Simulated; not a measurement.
# Tb4Al2Ge4, a composed functional: a self-consistent calculation at fixed positions

Program: an electronic-structure code (development build), plane waves with its own PAW datasets. The cell is a known structure type with other elements put in, at an estimated volume. It was generated, and needn't be a real material.

## Input

Lengths are in Å, energies in eV and positions fractional. Keys for the starting density, mixing and convergence are left out.

```yaml
crystal:
  lattice:
    - [7.098586, 0.0, 0.0]
    - [0.0, 7.098586, 0.0]
    - [0.0, 0.0, 4.072862]
  atoms:
    - { symbol: Tb, position: [0.17836, 0.67836, 0.5] }
    - { symbol: Tb, position: [0.32164, 0.17836, 0.5] }
    - { symbol: Tb, position: [0.82164, 0.32164, 0.5] }
    - { symbol: Tb, position: [0.67836, 0.82164, 0.5] }
    - { symbol: Al, position: [0.0, 0.0, 0.0] }
    - { symbol: Al, position: [0.5, 0.5, 0.0] }
    - { symbol: Ge, position: [0.37868, 0.87868, 0.0] }
    - { symbol: Ge, position: [0.12132, 0.37868, 0.0] }
    - { symbol: Ge, position: [0.62132, 0.12132, 0.0] }
    - { symbol: Ge, position: [0.87868, 0.62132, 0.0] }
kpoints:
  mp_grid: { grid: [3, 3, 5], shift: [0.5, 0.5, 0.0] }
magnetization:
  spin_polarized: false
scf:
  occupations: { method: fermi_dirac }
hamiltonian:
  pseudopotentials: { kind: paw }
  xc: { exchange: r2scan, correlation: pbesol }
basis:
  ecutwfc: 500
```

## Result

- Free energy: -58176.7438 eV per cell, -5817.6744 eV per atom (its zero depends on the PAW datasets)
- Energy extrapolated to zero smearing: -58176.5297 eV per cell
- Valence electrons: 138
- k-points at the start of the run: 23 (the crystal's symmetry wasn't imposed)
- Spin: not polarised

Electrons near each atom are the smooth valence density's integral over a sphere (radii in Å: Tb 1.40, Al 1.40, Ge 1.40). The spheres may overlap, only waves up to 11 Å⁻¹ are summed, and the values aren't ionic charges.

| Atom | Electrons |
|---|---|
| Tb 1 | 16.89 |
| Tb 2 | 16.89 |
| Tb 3 | 16.89 |
| Tb 4 | 16.89 |
| Al 5 | 1.92 |
| Al 6 | 1.92 |
| Ge 7 | 13.27 |
| Ge 8 | 13.27 |
| Ge 9 | 13.27 |
| Ge 10 | 13.26 |

Long-wave Fourier components of the smooth valence density, as the integral over the cell of the density times exp(-iG·r), in electrons:

| h k l | d, Å | Re | Im |
|---|---|---|---|
| 1 1 0 | 5.019 | -33.6 | 0.00 |
| 1 -1 0 | 5.019 | -33.6 | 0.00 |
| 0 0 1 | 4.073 | -9.00 | 0.00 |
| 0 2 0 | 3.549 | -28.6 | 0.00 |
| 2 0 0 | 3.549 | -28.6 | 0.00 |
| 1 2 0 | 3.175 | -6.08 | 0.00 |
| 1 -2 0 | 3.175 | 6.08 | 0.00 |
| 2 1 0 | 3.175 | 6.08 | 0.00 |
| 2 -1 0 | 3.175 | -6.08 | 0.00 |
| 1 1 1 | 3.163 | -10.7 | 0.00 |
| 1 1 -1 | 3.163 | -10.7 | 0.00 |
| 1 -1 1 | 3.163 | -10.7 | 0.00 |
| 1 -1 -1 | 3.163 | -10.7 | 0.00 |
| 0 2 1 | 2.676 | 28.1 | 0.01 |

This state isn't known to be the ground state. Spin polarisation was switched off, and a magnetic state may lie much lower.
